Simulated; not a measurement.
# Sr2Ta2O6, PBE: a self-consistent calculation at fixed positions

Program: an electronic-structure code (development build), plane waves with its own PAW datasets. The cell is a known structure type with other elements put in, at an estimated volume. It was generated, and needn't be a real material.

## Input

Lengths are in Å, energies in eV and positions fractional. Keys for the starting density, mixing and convergence are left out.

```yaml
crystal:
  lattice:
    - [2.851995, 4.939795, 0.0]
    - [-2.851995, 4.939795, 0.0]
    - [0.0, -3.293197, 5.084597]
  atoms:
    - { symbol: Sr, position: [0.2808, 0.2808, 0.8424] }
    - { symbol: Sr, position: [0.7808, 0.7808, 0.3424] }
    - { symbol: Ta, position: [0.0009, 0.0009, 0.0027] }
    - { symbol: Ta, position: [0.5009, 0.5009, 0.5027] }
    - { symbol: O, position: [0.11927, 0.3637, 0.2094] }
    - { symbol: O, position: [0.72643, 0.11927, 0.2094] }
    - { symbol: O, position: [0.3637, 0.72643, 0.2094] }
    - { symbol: O, position: [0.22643, 0.8637, 0.7094] }
    - { symbol: O, position: [0.8637, 0.61927, 0.7094] }
    - { symbol: O, position: [0.61927, 0.22643, 0.7094] }
kpoints:
  mp_grid: { grid: [4, 4, 4], shift: [0.0, 0.0, 0.0] }
magnetization:
  spin_polarized: false
scf:
  occupations: { method: gaussian, width: 0.2216 }
  lower_state_search: "off"
hamiltonian:
  pseudopotentials: { kind: paw }
  xc: pbe
basis:
  ecutwfc: 420
```

## Result

- Free energy: -30367.1329 eV per cell, -3036.7133 eV per atom (its zero depends on the PAW datasets)
- Energy extrapolated to zero smearing: -30367.0343 eV per cell
- Valence electrons: 82
- k-points at the start of the run: 13
- Spin: not polarised

Electrons near each atom are the smooth valence density's integral over a sphere (radii in Å: Sr 1.40, Ta 1.40, O 0.95). The spheres may overlap, only waves up to 11 Å⁻¹ are summed, and the values aren't ionic charges.

| Atom | Electrons |
|---|---|
| Sr 1 | 8.36 |
| Sr 2 | 8.36 |
| Ta 3 | 11.05 |
| Ta 4 | 11.05 |
| O 5 | 5.68 |
| O 6 | 5.68 |
| O 7 | 5.68 |
| O 8 | 5.68 |
| O 9 | 5.68 |
| O 10 | 5.68 |

Long-wave Fourier components of the smooth valence density, as its integral over the cell times exp(-iG·r), in electrons:

| h k l | d, Å | Re | Im |
|---|---|---|---|
| 1 1 0 | 4.146 | 9.68 | 6.58 |
| 0 1 -1 | 4.146 | 9.68 | -6.58 |
| 1 0 -1 | 4.146 | 9.68 | -6.58 |
| 0 1 1 | 3.019 | 15.6 | -7.43 |
| 1 0 1 | 3.019 | 15.6 | -7.43 |
| 1 1 -2 | 3.019 | 15.6 | 7.43 |
| 1 2 -1 | 2.852 | 8.79 | 0.00 |
| 1 -1 0 | 2.852 | 8.79 | 0.00 |
| 2 1 -1 | 2.852 | 8.79 | 0.00 |
| 0 0 2 | 2.542 | -13.4 | -5.15 |
| 1 2 0 | 2.487 | 18.0 | 4.72 |
| 2 1 0 | 2.487 | -18.0 | -4.72 |
| 1 2 -2 | 2.487 | -18.0 | 4.72 |
| 1 -1 1 | 2.487 | 18.0 | 4.72 |

This state isn't known to be the ground state.
